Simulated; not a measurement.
# DyCl2, r2SCAN +U with spin-orbit coupling: a self-consistent calculation at fixed positions

Program: an electronic-structure code (development build), plane waves with its own PAW datasets. The cell is a known structure type with other elements put in, at an estimated volume. It was generated, and needn't be a real material.

## Input

Lengths are in Å, energies in eV and positions fractional. Keys for the starting density, mixing and convergence are left out.

```yaml
crystal:
  lattice:
    - [0.0, 3.32839146, 3.32839146]
    - [3.32839146, 0.0, 3.32839146]
    - [3.32839146, 3.32839146, 0.0]
  atoms:
    - { symbol: Dy, position: [0.0, 0.0, 0.0] }
    - { symbol: Cl, position: [0.25, 0.25, 0.25] }
    - { symbol: Cl, position: [0.75, 0.75, 0.75] }
kpoints:
  mp_grid: { grid: [5, 5, 5], shift: [0.0, 0.0, 0.0] }
magnetization:
  noncollinear: true
  spin_orbit: true
scf:
  occupations: { method: fermi_dirac, width: 0.0443 }
hamiltonian:
  pseudopotentials: { kind: paw_fr }
  xc: r2scan
  hubbard:
    projectors: all-electron-ortho-atomic
    sites: [{ species: Dy, l: f, u_eff: 6.12 }]
basis:
  ecutwfc: 500
```

## Result

- Free energy: -12766.8543 eV per cell, -4255.6181 eV per atom (its zero depends on the PAW datasets)
- Energy extrapolated to zero smearing: -12766.8543 eV per cell
- Valence electrons: 34
- k-points at the start of the run: 10
- Spin: spinor wavefunctions, with every site's spin moment under 0.01 μB

Electrons near each atom are the smooth valence density's integral over a sphere (radii in Å: Dy 1.40, Cl 1.28). The spheres may overlap, only waves up to 11 Å⁻¹ are summed, and the values aren't ionic charges.

| Atom | Electrons |
|---|---|
| Dy 1 | 17.90 |
| Cl 2 | 6.32 |
| Cl 3 | 6.32 |

Eigenvalues of the Hubbard occupation matrices (spin and orbital together):

- Dy 1 4f: 0.00 0.00 0.01 0.01 0.99 0.99 0.99 0.99 1.00 1.00 1.00 1.00 1.00 1.00

Long-wave Fourier components of the smooth valence density, as the integral over the cell of the density times exp(-iG·r), in electrons:

| h k l | d, Å | Re | Im |
|---|---|---|---|
| 1 1 1 | 3.843 | 14.8 | 0.00 |
| 0 0 1 | 3.843 | 14.8 | 0.00 |
| 0 1 0 | 3.843 | 14.8 | 0.00 |
| 1 0 0 | 3.843 | 14.8 | 0.00 |
| 0 1 1 | 3.328 | 5.55 | 0.00 |
| 1 0 1 | 3.328 | 5.55 | 0.00 |
| 1 1 0 | 3.328 | 5.55 | 0.00 |
| 1 1 2 | 2.353 | 15.1 | 0.00 |
| 1 2 1 | 2.353 | 15.1 | 0.00 |
| 1 -1 0 | 2.353 | 15.1 | 0.00 |
| 2 1 1 | 2.353 | 15.1 | 0.00 |
| 0 1 -1 | 2.353 | 15.1 | 0.00 |
| 1 0 -1 | 2.353 | 15.1 | 0.00 |
| 2 2 1 | 2.007 | 8.88 | 0.00 |

A later search on this cell and these settings reached a lower state, so the state above isn't the ground state. An open f shell has many self-consistent states, and a run often ends in a higher one.
